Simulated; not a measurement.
# SnAuLa, PBE: a self-consistent calculation at fixed positions

Program: an electronic-structure code (development build), plane waves with its own PAW datasets. The cell is a known structure type with other elements put in, then strained and with its atoms displaced. It was generated, and needn't be a real material.

## Input

Lengths are in Å, energies in eV and positions fractional. Keys for the starting density, mixing and convergence are left out.

```yaml
crystal:
  lattice:
    - [0.005579, 3.410105, 3.425151]
    - [3.477557, -0.030784, 3.461514]
    - [3.449343, 3.418253, -0.00257]
  atoms:
    - { symbol: Sn, position: [0.036188, 0.97811, 0.013774] }
    - { symbol: Au, position: [0.766274, 0.74744, 0.727972] }
    - { symbol: La, position: [0.501961, 0.479598, 0.518273] }
kpoints:
  mp_grid: { grid: [5, 5, 5], shift: [0.0, 0.5, 0.0] }
magnetization:
  spin_polarized: false
scf:
  occupations: { method: fermi_dirac }
  lower_state_search: "off"
hamiltonian:
  pseudopotentials: { kind: paw }
  xc: pbe
basis:
  ecutwfc: 420
```

## Result

- Free energy: -25426.0763 eV per cell, -8475.3588 eV per atom (its zero depends on the PAW datasets)
- Energy extrapolated to zero smearing: -25426.0719 eV per cell
- Valence electrons: 44
- k-points at the start of the run: 63
- Spin: not polarised

Electrons near each atom are the smooth valence density's integral over a sphere (radii in Å: Sn 1.40, Au 1.40, La 1.40). The spheres may overlap, only waves up to 11 Å⁻¹ are summed, and the values aren't ionic charges.

| Atom | Electrons |
|---|---|
| Sn 1 | 12.28 |
| Au 2 | 17.98 |
| La 3 | 8.27 |

Long-wave Fourier components of the smooth valence density, as the integral over the cell of the density times exp(-iG·r), in electrons:

| h k l | d, Å | Re | Im |
|---|---|---|---|
| 0 1 0 | 4.014 | 3.84 | 15.0 |
| 0 0 1 | 3.971 | 2.14 | 14.0 |
| 1 1 1 | 3.967 | 4.70 | -16.0 |
| 1 0 0 | 3.958 | 5.34 | 12.0 |
| 0 1 1 | 3.461 | 1.15 | -1.49 |
| 1 1 0 | 3.444 | 0.95 | 0.87 |
| 1 0 1 | 3.429 | 0.49 | -3.89 |
| 1 2 1 | 2.453 | 18.7 | 0.73 |
| 0 1 -1 | 2.444 | 18.3 | 0.94 |
| 1 -1 0 | 2.444 | 18.1 | -3.83 |
| 1 0 -1 | 2.429 | 18.1 | -2.90 |
| 1 1 2 | 2.428 | 18.1 | -0.22 |
| 2 1 1 | 2.417 | 17.8 | -3.05 |
| 0 2 1 | 2.096 | 5.03 | -6.57 |

This state isn't known to be the ground state.
